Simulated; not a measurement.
# La2S2O2Ag2, a composed functional: a self-consistent calculation at fixed positions

Program: an electronic-structure code (development build), plane waves with its own PAW datasets. The cell is strained, with displaced atoms. It was generated, and needn't be a real material.

## Input

Lengths are in Å, energies in eV and positions fractional. Keys for the starting density, mixing and convergence are left out.

```yaml
crystal:
  lattice:
    - [4.059709, 0.001962, -0.001019]
    - [0.001962, 4.059872, 0.000814]
    - [-0.002271, 0.001815, 9.046497]
  atoms:
    - { symbol: La, position: [0.270713, 0.225321, 0.138291] }
    - { symbol: La, position: [0.729792, 0.765506, 0.86237] }
    - { symbol: S, position: [0.270414, 0.274192, 0.681594] }
    - { symbol: S, position: [0.719947, 0.76877, 0.322172] }
    - { symbol: O, position: [0.742046, 0.253691, 0.007134] }
    - { symbol: O, position: [0.246946, 0.721663, 0.009018] }
    - { symbol: Ag, position: [0.716157, 0.271151, 0.507967] }
    - { symbol: Ag, position: [0.205234, 0.729066, 0.504514] }
kpoints:
  mp_grid: { grid: [3, 3, 1], shift: [0, 0, 0] }
magnetization:
  spin_polarized: false
scf:
  occupations: { method: methfessel_paxton, width: 0.1497 }
hamiltonian:
  pseudopotentials: { kind: paw }
  xc: { preset: r2scan0, exx: 0.331 }
basis:
  ecutwfc: 500
```

## Result

The hybrid ran on the mesh above. Its free energy and density were then corrected to a 5×5×2 mesh, by adding the change that an r2SCAN run showed between the two meshes.

- Free energy: -30695.3369 eV per cell, -3836.9171 eV per atom (its zero depends on the PAW datasets)
- Valence electrons: 84
- k-points at the start of the run: 5
- Spin: not polarised

Electrons near each atom are the smooth valence density's integral over a sphere (radii in Å: La 1.40, S 1.32, O 0.95, Ag 1.40). The spheres may overlap, only waves up to 11 Å⁻¹ are summed, and the values aren't ionic charges.

| Atom | Electrons |
|---|---|
| La 1 | 8.21 |
| La 2 | 8.11 |
| S 3 | 5.47 |
| S 4 | 5.39 |
| O 5 | 5.79 |
| O 6 | 5.78 |
| Ag 7 | 18.22 |
| Ag 8 | 18.20 |

Long-wave Fourier components of the smooth valence density, as its integral over the cell times exp(-iG·r), in electrons:

| h k l | d, Å | Re | Im |
|---|---|---|---|
| 0 0 1 | 9.046 | -16.6 | 0.81 |
| 0 0 2 | 4.523 | 34.6 | -3.46 |
| 0 1 0 | 4.060 | -3.67 | -0.03 |
| 1 0 0 | 4.060 | -1.96 | 0.20 |
| 1 0 -1 | 3.704 | 0.52 | -0.48 |
| 0 1 1 | 3.704 | 2.41 | -1.40 |
| 0 1 -1 | 3.703 | 4.96 | 1.07 |
| 1 0 1 | 3.703 | -3.58 | -0.13 |
| 1 0 -2 | 3.022 | 13.0 | 0.41 |
| 0 1 2 | 3.022 | -16.9 | 0.78 |
| 0 1 -2 | 3.021 | 8.08 | -0.58 |
| 1 0 2 | 3.021 | -10.1 | 0.27 |
| 0 0 3 | 3.015 | -17.9 | 1.45 |
| 1 1 0 | 2.872 | 20.2 | 7.25 |

This state isn't known to be the ground state.
